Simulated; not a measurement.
# Sr2AgCl4, r2SCAN: a self-consistent calculation at fixed positions

Program: an electronic-structure code (development build), plane waves with its own PAW datasets. The cell is a known structure type with other elements put in, then strained and with its atoms displaced. It was generated, and needn't be a real material.

## Input

Lengths are in Å, energies in eV and positions fractional. Keys for the starting density, mixing and convergence are left out.

```yaml
crystal:
  lattice:
    - [-0.07435, 4.953394, -0.077622]
    - [4.92675, -0.07435, 0.089931]
    - [2.2819, 2.564072, -8.047813]
  atoms:
    - { symbol: Sr, position: [0.367744, 0.359164, 0.260614] }
    - { symbol: Sr, position: [0.64132, 0.653751, 0.711273] }
    - { symbol: Ag, position: [0.022709, 0.002674, 0.986347] }
    - { symbol: Cl, position: [0.113362, 0.154364, 0.716383] }
    - { symbol: Cl, position: [0.834518, 0.857278, 0.303604] }
    - { symbol: Cl, position: [0.486536, 0.015734, 0.987845] }
    - { symbol: Cl, position: [0.020817, 0.467153, 0.996388] }
kpoints:
  mp_grid: { grid: [4, 4, 3], shift: [0.5, 0.0, 0.5] }
magnetization:
  spin_polarized: false
scf:
  occupations: { method: gaussian, width: 0.0249 }
  lower_state_search: "off"
hamiltonian:
  pseudopotentials: { kind: paw }
  xc: r2scan
basis:
  ecutwfc: 500
```

## Result

- Free energy: -19058.1605 eV per cell, -2722.5944 eV per atom (its zero depends on the PAW datasets)
- Energy extrapolated to zero smearing: -19058.1595 eV per cell
- Valence electrons: 67
- k-points at the start of the run: 24
- Spin: not polarised

Electrons near each atom are the smooth valence density's integral over a sphere (radii in Å: Sr 1.40, Ag 1.40, Cl 1.28). The spheres may overlap, only waves up to 11 Å⁻¹ are summed, and the values aren't ionic charges.

| Atom | Electrons |
|---|---|
| Sr 1 | 7.87 |
| Sr 2 | 7.87 |
| Ag 3 | 18.55 |
| Cl 4 | 6.37 |
| Cl 5 | 6.23 |
| Cl 6 | 6.38 |
| Cl 7 | 6.38 |

Long-wave Fourier components of the smooth valence density, as its integral over the cell times exp(-iG·r), in electrons:

| h k l | d, Å | Re | Im |
|---|---|---|---|
| 0 0 1 | 8.047 | 24.4 | 2.14 |
| 1 0 1 | 4.772 | 13.3 | -2.24 |
| 0 1 0 | 4.755 | 14.4 | -1.80 |
| 1 0 0 | 4.691 | 13.8 | -2.05 |
| 0 1 1 | 4.662 | 13.2 | -1.32 |
| 0 0 2 | 4.024 | 4.94 | 2.50 |
| 1 0 2 | 3.694 | 15.4 | 0.03 |
| 0 1 -1 | 3.693 | 15.7 | -4.57 |
| 1 0 -1 | 3.584 | 15.1 | -6.80 |
| 0 1 2 | 3.565 | 14.8 | 3.86 |
| 1 -1 0 | 3.543 | 24.8 | 0.72 |
| 1 1 1 | 3.441 | 24.2 | -0.89 |
| 1 -1 1 | 3.300 | 0.98 | -0.90 |
| 1 -1 -1 | 3.187 | 3.02 | -2.22 |

This state isn't known to be the ground state.
